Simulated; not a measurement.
# Y2Br2Cl8, r2SCAN: a self-consistent calculation at fixed positions

Program: an electronic-structure code (development build), plane waves with its own PAW datasets. The cell is a known structure type with other elements put in, at an estimated volume, with no exact symmetry. It was generated, and needn't be a real material.

## Input

Lengths are in Å, energies in eV and positions fractional. Keys for the starting density, mixing and convergence are left out.

```yaml
crystal:
  lattice:
    - [5.352625, 0.0, 0.0]
    - [-0.012133, 8.139302, 0.0]
    - [-0.338049, 0.011291, 9.199985]
  atoms:
    - { symbol: "Y", position: [0.57612, 0.07981, 0.62336] }
    - { symbol: "Y", position: [0.57759, 0.92002, 0.12316] }
    - { symbol: Br, position: [0.46327, 0.72309, 0.79251] }
    - { symbol: Br, position: [0.46456, 0.27694, 0.29142] }
    - { symbol: Cl, position: [0.09068, 0.47761, 0.13769] }
    - { symbol: Cl, position: [0.16944, 0.92552, 0.85158] }
    - { symbol: Cl, position: [0.81816, 0.58222, 0.01538] }
    - { symbol: Cl, position: [0.08995, 0.52219, 0.63765] }
    - { symbol: Cl, position: [0.81829, 0.41765, 0.51444] }
    - { symbol: Cl, position: [0.17022, 0.07457, 0.35104] }
    - { symbol: Cl, position: [0.88105, 0.88151, 0.40711] }
    - { symbol: Cl, position: [0.88067, 0.11886, 0.90664] }
kpoints:
  mp_grid: { grid: [4, 3, 2], shift: [0.0, 0.5, 0.5] }
magnetization:
  spin_polarized: false
scf:
  occupations: { method: fermi_dirac, width: 0.0102 }
  lower_state_search: "off"
hamiltonian:
  pseudopotentials: { kind: paw }
  xc: r2scan
basis:
  ecutwfc: 500
```

## Result

- Free energy: -21977.0569 eV per cell, -1831.4214 eV per atom (its zero depends on the PAW datasets)
- Energy extrapolated to zero smearing: -21977.0526 eV per cell
- Valence electrons: 92
- k-points at the start of the run: 12
- Spin: not polarised

Electrons near each atom are the smooth valence density's integral over a sphere (radii in Å: Y 1.40, Br 1.40, Cl 1.28). The spheres may overlap, only waves up to 11 Å⁻¹ are summed, and the values aren't ionic charges.

| Atom | Electrons |
|---|---|
| Y 1 | 8.52 |
| Y 2 | 8.52 |
| Br 3 | 6.10 |
| Br 4 | 6.10 |
| Cl 5 | 6.28 |
| Cl 6 | 6.30 |
| Cl 7 | 6.28 |
| Cl 8 | 6.27 |
| Cl 9 | 6.28 |
| Cl 10 | 6.31 |
| Cl 11 | 6.22 |
| Cl 12 | 6.22 |

Long-wave Fourier components of the smooth valence density, as its integral over the cell times exp(-iG·r), in electrons:

| h k l | d, Å | Re | Im |
|---|---|---|---|
| 0 0 1 | 9.200 | 0.05 | -0.04 |
| 0 1 0 | 8.139 | 11.3 | -0.02 |
| 0 1 1 | 6.100 | -5.78 | 9.82 |
| 0 1 -1 | 6.092 | 5.78 | 9.73 |
| 1 0 0 | 5.349 | 3.42 | 7.18 |
| 1 0 -1 | 4.700 | -0.07 | 0.01 |
| 0 0 2 | 4.600 | 1.61 | -2.01 |
| 1 0 1 | 4.552 | 0.03 | 0.01 |
| 1 -1 0 | 4.473 | -11.8 | 0.79 |
| 1 1 0 | 4.467 | -11.8 | 0.83 |
| 1 -1 -1 | 4.073 | 4.73 | 18.1 |
| 0 2 0 | 4.070 | 19.6 | 0.02 |
| 1 1 -1 | 4.067 | -4.64 | -18.0 |
| 0 1 2 | 4.007 | -4.78 | 12.9 |

This state isn't known to be the ground state.
